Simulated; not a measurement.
# Sr2F12Pb2, r2SCAN: a self-consistent calculation at fixed positions

Program: an electronic-structure code (development build), plane waves with its own PAW datasets. The cell is strained, with displaced atoms. It was generated, and needn't be a real material.

## Input

Lengths are in Å, energies in eV and positions fractional. Keys for the starting density, mixing and convergence are left out.

```yaml
crystal:
  lattice:
    - [5.429558, 0.077484, -0.080182]
    - [0.077484, 5.254802, 0.011043]
    - [-0.137895, 0.018991, 9.145821]
  atoms:
    - { symbol: Sr, position: [0.048473, 0.006291, 0.988217] }
    - { symbol: Sr, position: [0.962972, 0.998745, 0.508601] }
    - { symbol: F, position: [0.219771, 0.198804, 0.254105] }
    - { symbol: F, position: [0.794504, 0.174404, 0.749327] }
    - { symbol: F, position: [0.829923, 0.792638, 0.234967] }
    - { symbol: F, position: [0.168001, 0.793264, 0.721685] }
    - { symbol: F, position: [0.768355, 0.761703, 0.763309] }
    - { symbol: F, position: [0.153236, 0.824487, 0.249414] }
    - { symbol: F, position: [0.18972, 0.181566, 0.72492] }
    - { symbol: F, position: [0.750143, 0.208982, 0.239871] }
    - { symbol: F, position: [0.009687, 0.476637, 0.488888] }
    - { symbol: F, position: [0.486222, 0.020617, 0.034849] }
    - { symbol: F, position: [0.531403, 0.501878, 0.03667] }
    - { symbol: F, position: [0.452895, 0.492681, 0.490914] }
    - { symbol: Pb, position: [0.520686, 0.524661, 0.262729] }
    - { symbol: Pb, position: [0.442717, 0.540269, 0.760564] }
kpoints:
  mp_grid: { grid: [4, 4, 2], shift: [0.0, 0.5, 0.5] }
magnetization:
  spin_polarized: false
scf:
  occupations: { method: fermi_dirac, width: 0.014 }
  lower_state_search: "off"
hamiltonian:
  pseudopotentials: { kind: paw }
  xc: r2scan
basis:
  ecutwfc: 500
```

## Result

- Free energy: -40670.3860 eV per cell, -2541.8991 eV per atom (its zero depends on the PAW datasets)
- Energy extrapolated to zero smearing: -40670.3812 eV per cell
- Valence electrons: 132
- k-points at the start of the run: 16
- Spin: not polarised

Electrons near each atom are the smooth valence density's integral over a sphere (radii in Å: Sr 1.40, F 0.96, Pb 1.40). The spheres may overlap, only waves up to 11 Å⁻¹ are summed, and the values aren't ionic charges.

| Atom | Electrons |
|---|---|
| Sr 1 | 7.91 |
| Sr 2 | 7.93 |
| F 3 | 6.61 |
| F 4 | 6.63 |
| F 5 | 6.64 |
| F 6 | 6.76 |
| F 7 | 6.66 |
| F 8 | 6.61 |
| F 9 | 6.65 |
| F 10 | 6.70 |
| F 11 | 6.66 |
| F 12 | 6.66 |
| F 13 | 6.69 |
| F 14 | 6.67 |
| Pb 15 | 11.87 |
| Pb 16 | 11.83 |

Long-wave Fourier components of the smooth valence density, as the integral over the cell of the density times exp(-iG·r), in electrons:

| h k l | d, Å | Re | Im |
|---|---|---|---|
| 0 0 1 | 9.143 | -1.34 | -2.96 |
| 1 0 0 | 5.426 | -3.22 | -2.91 |
| 0 1 0 | 5.253 | -3.30 | 2.39 |
| 1 0 -1 | 4.729 | -17.9 | -1.60 |
| 1 0 1 | 4.606 | -9.59 | 6.75 |
| 0 0 2 | 4.571 | -32.5 | -5.71 |
| 0 1 1 | 4.564 | 10.2 | 2.46 |
| 0 1 -1 | 4.545 | 15.3 | -0.45 |
| 1 1 0 | 3.830 | 31.9 | 1.27 |
| 1 -1 0 | 3.720 | 33.4 | -1.22 |
| 1 1 -1 | 3.555 | -1.51 | -4.85 |
| 1 0 -2 | 3.549 | 3.41 | -2.74 |
| 1 1 1 | 3.511 | -0.19 | -3.75 |
| 1 -1 -1 | 3.475 | 10.2 | -6.06 |

This state isn't known to be the ground state.
